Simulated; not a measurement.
# K2YbSe2N6, PBE: a self-consistent calculation at fixed positions

Program: an electronic-structure code (development build), plane waves with its own PAW datasets. The cell is a known structure type with other elements put in, then strained and with its atoms displaced. It was generated, and needn't be a real material.

## Input

Lengths are in Å, energies in eV and positions fractional. Keys for the starting density, mixing and convergence are left out.

```yaml
crystal:
  lattice:
    - [2.858617, 4.977566, -0.060417]
    - [-2.877857, 4.988674, 0.041845]
    - [-0.106909, -3.333962, 6.474856]
  atoms:
    - { symbol: K, position: [0.149277, 0.223403, 0.584083] }
    - { symbol: K, position: [0.801289, 0.773757, 0.407325] }
    - { symbol: Yb, position: [0.011897, 0.968739, 0.00743] }
    - { symbol: Se, position: [0.637317, 0.63749, 0.907804] }
    - { symbol: Se, position: [0.366338, 0.410502, 0.127221] }
    - { symbol: "N", position: [0.737381, 0.277991, 0.781202] }
    - { symbol: "N", position: [0.711388, 0.755706, 0.763367] }
    - { symbol: "N", position: [0.300685, 0.75011, 0.77643] }
    - { symbol: "N", position: [0.274544, 0.72858, 0.254454] }
    - { symbol: "N", position: [0.698455, 0.286275, 0.217533] }
    - { symbol: "N", position: [0.267282, 0.265413, 0.255365] }
kpoints:
  mp_grid: { grid: [4, 4, 3], shift: [0.0, 0.5, 0.0] }
magnetization:
  spin_polarized: false
scf:
  occupations: { method: fermi_dirac }
  lower_state_search: "off"
hamiltonian:
  pseudopotentials: { kind: paw }
  xc: pbe
basis:
  ecutwfc: 420
```

## Result

- Free energy: -30103.6826 eV per cell, -2736.6984 eV per atom (its zero depends on the PAW datasets)
- Energy extrapolated to zero smearing: -30103.4972 eV per cell
- Valence electrons: 104
- k-points at the start of the run: 24
- Spin: not polarised

Electrons near each atom are the smooth valence density's integral over a sphere (radii in Å: K 1.40, Yb 1.40, Se 1.40, N 1.02). The spheres may overlap, only waves up to 11 Å⁻¹ are summed, and the values aren't ionic charges.

| Atom | Electrons |
|---|---|
| K 1 | 7.84 |
| K 2 | 7.86 |
| Yb 3 | 22.14 |
| Se 4 | 16.67 |
| Se 5 | 17.08 |
| N 6 | 4.70 |
| N 7 | 4.83 |
| N 8 | 4.90 |
| N 9 | 5.05 |
| N 10 | 5.07 |
| N 11 | 4.64 |

Long-wave Fourier components of the smooth valence density, as its integral over the cell times exp(-iG·r), in electrons:

| h k l | d, Å | Re | Im |
|---|---|---|---|
| 0 0 1 | 6.466 | 33.2 | -3.89 |
| 0 1 0 | 4.856 | -0.57 | 7.16 |
| 1 1 -1 | 4.831 | 6.37 | 4.88 |
| 1 0 0 | 4.770 | 3.47 | -0.35 |
| 1 0 -1 | 4.476 | 15.8 | -0.23 |
| 1 1 0 | 4.425 | 17.6 | -0.85 |
| 0 1 -1 | 4.378 | 14.1 | 3.09 |
| 0 1 1 | 3.525 | -8.16 | 9.55 |
| 1 1 -2 | 3.482 | -10.9 | 3.44 |
| 1 0 1 | 3.413 | -12.3 | 2.02 |
| 0 0 2 | 3.233 | 5.19 | -0.21 |
| 1 0 -2 | 3.105 | 43.0 | 4.75 |
| 1 1 1 | 3.055 | 44.3 | -1.10 |
| 0 1 -2 | 3.018 | 39.5 | 4.43 |

This state isn't known to be the ground state.
